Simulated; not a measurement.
# NiF4Pb2, PBEsol: a self-consistent calculation at fixed positions

Program: an electronic-structure code (development build), plane waves with its own PAW datasets. The cell is a known structure type with other elements put in, at an estimated volume. It was generated, and needn't be a real material.

## Input

Lengths are in Å, energies in eV and positions fractional. Keys for the starting density, mixing and convergence are left out.

```yaml
crystal:
  lattice:
    - [0.0, 3.88793, 0.0]
    - [3.88793, 0.0, 0.0]
    - [1.943965, 1.943965, -6.345304]
  atoms:
    - { symbol: Ni, position: [0.0, 0.0, 0.0] }
    - { symbol: F, position: [0.151, 0.151, 0.698] }
    - { symbol: F, position: [0.849, 0.849, 0.302] }
    - { symbol: Pb, position: [0.352, 0.352, 0.296] }
    - { symbol: Pb, position: [0.648, 0.648, 0.704] }
    - { symbol: F, position: [0.0, 0.5, 0.0] }
    - { symbol: F, position: [0.5, 0.0, 0.0] }
kpoints:
  mp_grid: { grid: [5, 5, 3], shift: [0.5, 0.5, 0.5] }
magnetization:
  spin_polarized: false
scf:
  occupations: { method: fermi_dirac }
  lower_state_search: "off"
hamiltonian:
  pseudopotentials: { kind: paw }
  xc: pbesol
basis:
  ecutwfc: 420
```

## Result

- Free energy: -32514.6225 eV per cell, -4644.9461 eV per atom (its zero depends on the PAW datasets)
- Energy extrapolated to zero smearing: -32514.5536 eV per cell
- Valence electrons: 74
- k-points at the start of the run: 24
- Spin: not polarised

Electrons near each atom are the smooth valence density's integral over a sphere (radii in Å: Ni 1.38, F 0.96, Pb 1.40). The spheres may overlap, only waves up to 11 Å⁻¹ are summed, and the values aren't ionic charges.

| Atom | Electrons |
|---|---|
| Ni 1 | 18.48 |
| F 2 | 6.68 |
| F 3 | 6.68 |
| Pb 4 | 11.84 |
| Pb 5 | 11.84 |
| F 6 | 6.73 |
| F 7 | 6.73 |

Long-wave Fourier components of the smooth valence density, as its integral over the cell times exp(-iG·r), in electrons:

| h k l | d, Å | Re | Im |
|---|---|---|---|
| 0 0 1 | 6.345 | 18.9 | 0.00 |
| 0 1 0 | 3.717 | 11.0 | 0.00 |
| 0 1 1 | 3.717 | 11.0 | 0.00 |
| 1 0 0 | 3.717 | 11.0 | 0.00 |
| 1 0 1 | 3.717 | 11.0 | 0.00 |
| 0 0 2 | 3.173 | 3.05 | 0.00 |
| 0 1 2 | 2.862 | 16.4 | 0.00 |
| 0 1 -1 | 2.862 | 16.4 | 0.00 |
| 1 0 2 | 2.862 | 16.4 | 0.00 |
| 1 0 -1 | 2.862 | 16.4 | 0.00 |
| 1 1 1 | 2.749 | 26.6 | 0.00 |
| 1 -1 0 | 2.749 | 26.6 | 0.00 |
| 1 1 0 | 2.523 | -3.97 | 0.00 |
| 1 1 2 | 2.523 | -3.97 | 0.00 |

This state isn't known to be the ground state.
